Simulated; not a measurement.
# Y2SnZn, PBE: a self-consistent calculation at fixed positions

Program: an electronic-structure code (development build), plane waves with its own PAW datasets. The cell is a known structure type with other elements put in, then strained and with its atoms displaced. It was generated, and needn't be a real material.

## Input

Lengths are in Å, energies in eV and positions fractional. Keys for the starting density, mixing and convergence are left out.

```yaml
crystal:
  lattice:
    - [0.022274, 3.921689, 3.868903]
    - [3.912394, 0.016294, 3.874883]
    - [3.909468, 3.924744, 0.019219]
  atoms:
    - { symbol: "Y", position: [0.258195, 0.259982, 0.245623] }
    - { symbol: "Y", position: [0.748007, 0.759715, 0.749362] }
    - { symbol: Sn, position: [0.991661, 0.003098, 0.001334] }
    - { symbol: Zn, position: [0.49713, 0.51241, 0.495746] }
kpoints:
  mp_grid: { grid: [4, 4, 4], shift: [0.5, 0.5, 0.5] }
magnetization:
  spin_polarized: false
scf:
  occupations: { method: fermi_dirac, width: 0.0232 }
  lower_state_search: "off"
hamiltonian:
  pseudopotentials: { kind: paw }
  xc: pbe
basis:
  ecutwfc: 420
```

## Result

- Free energy: -17042.1716 eV per cell, -4260.5429 eV per atom (its zero depends on the PAW datasets)
- Energy extrapolated to zero smearing: -17042.1680 eV per cell
- Valence electrons: 48
- k-points at the start of the run: 32
- Spin: not polarised

Electrons near each atom are the smooth valence density's integral over a sphere (radii in Å: Y 1.40, Sn 1.40, Zn 1.40). The spheres may overlap, only waves up to 11 Å⁻¹ are summed, and the values aren't ionic charges.

| Atom | Electrons |
|---|---|
| Y 1 | 8.72 |
| Y 2 | 8.72 |
| Sn 3 | 12.23 |
| Zn 4 | 11.02 |

Long-wave Fourier components of the smooth valence density, as its integral over the cell times exp(-iG·r), in electrons:

| h k l | d, Å | Re | Im |
|---|---|---|---|
| 1 1 1 | 4.517 | 0.99 | 0.57 |
| 0 1 0 | 4.492 | 0.68 | 0.57 |
| 0 0 1 | 4.487 | 0.84 | -0.36 |
| 1 0 0 | 4.482 | 0.15 | 0.38 |
| 1 0 1 | 3.915 | 6.09 | 0.93 |
| 0 1 1 | 3.900 | 6.12 | -0.15 |
| 1 1 0 | 3.862 | 6.17 | 0.85 |
| 1 1 2 | 2.770 | 25.0 | -0.40 |
| 1 -1 0 | 2.756 | 24.8 | 1.70 |
| 2 1 1 | 2.754 | 24.8 | -0.33 |
| 1 2 1 | 2.753 | 24.7 | -2.03 |
| 0 1 -1 | 2.745 | 24.7 | -1.64 |
| 1 0 -1 | 2.735 | 24.6 | 0.06 |
| 2 1 2 | 2.364 | -1.20 | 0.37 |

This state isn't known to be the ground state.
